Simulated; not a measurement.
# Co2C4H2, r2SCAN0: a self-consistent calculation at fixed positions

Program: an electronic-structure code (development build), plane waves with its own PAW datasets. The cell is a known structure type with other elements put in, at an estimated volume. It was generated, and needn't be a real material.

## Input

Lengths are in Å, energies in eV and positions fractional. Keys for the starting density, mixing and convergence are left out.

```yaml
crystal:
  lattice:
    - [-3.880737, 0.0, 0.0]
    - [0.0, 0.0, 3.068489]
    - [0.0, 6.272353, 1.534245]
  atoms:
    - { symbol: Co, position: [0.75, 0.322, 0.356] }
    - { symbol: Co, position: [0.25, 0.678, 0.644] }
    - { symbol: C, position: [0.75, 0.718, 0.564] }
    - { symbol: C, position: [0.25, 0.282, 0.436] }
    - { symbol: C, position: [0.75, 0.925, 0.15] }
    - { symbol: C, position: [0.25, 0.075, 0.85] }
    - { symbol: H, position: [0.0, 0.0, 0.0] }
    - { symbol: H, position: [0.5, 0.0, 0.0] }
kpoints:
  mp_grid: { grid: [3, 4, 2], shift: [0, 0, 0] }
magnetization:
  spin_polarized: false
scf:
  occupations: { method: gaussian, width: 0.1729 }
hamiltonian:
  pseudopotentials: { kind: paw }
  xc: r2scan0
basis:
  ecutwfc: 500
```

## Result

The hybrid ran on the mesh above. Its free energy and density were then corrected to a 5×6×3 mesh, by adding the change that an r2SCAN run showed between the two meshes.

- Free energy: -11280.6248 eV per cell, -1410.0781 eV per atom (its zero depends on the PAW datasets)
- Valence electrons: 52
- k-points at the start of the run: 12
- Spin: not polarised

Electrons near each atom are the smooth valence density's integral over a sphere (radii in Å: Co 1.39, C 1.06, H 0.66). The spheres may overlap, only waves up to 11 Å⁻¹ are summed, and the values aren't ionic charges.

| Atom | Electrons |
|---|---|
| Co 1 | 17.61 |
| Co 2 | 17.61 |
| C 3 | 3.51 |
| C 4 | 3.51 |
| C 5 | 3.55 |
| C 6 | 3.55 |
| H 7 | 0.75 |
| H 8 | 0.75 |

Long-wave Fourier components of the smooth valence density, as its integral over the cell times exp(-iG·r), in electrons:

| h k l | d, Å | Re | Im |
|---|---|---|---|
| 0 0 1 | 6.272 | -20.0 | 0.00 |
| 1 0 1 | 3.300 | 22.7 | 0.00 |
| 1 0 -1 | 3.300 | -22.7 | 0.00 |
| 0 0 2 | 3.136 | -3.09 | 0.00 |
| 0 1 0 | 2.981 | -6.83 | 0.00 |
| 0 1 1 | 2.981 | -6.83 | 0.00 |
| 0 1 2 | 2.474 | 25.4 | 0.00 |
| 0 1 -1 | 2.474 | 25.4 | 0.00 |
| 1 0 2 | 2.439 | -16.0 | 0.00 |
| 1 0 -2 | 2.439 | 16.0 | 0.00 |
| 1 1 0 | 2.364 | 15.1 | 0.00 |
| 1 1 1 | 2.364 | -15.1 | 0.00 |
| 1 -1 0 | 2.364 | -15.1 | 0.00 |
| 1 -1 -1 | 2.364 | 15.1 | 0.00 |

This state isn't known to be the ground state.
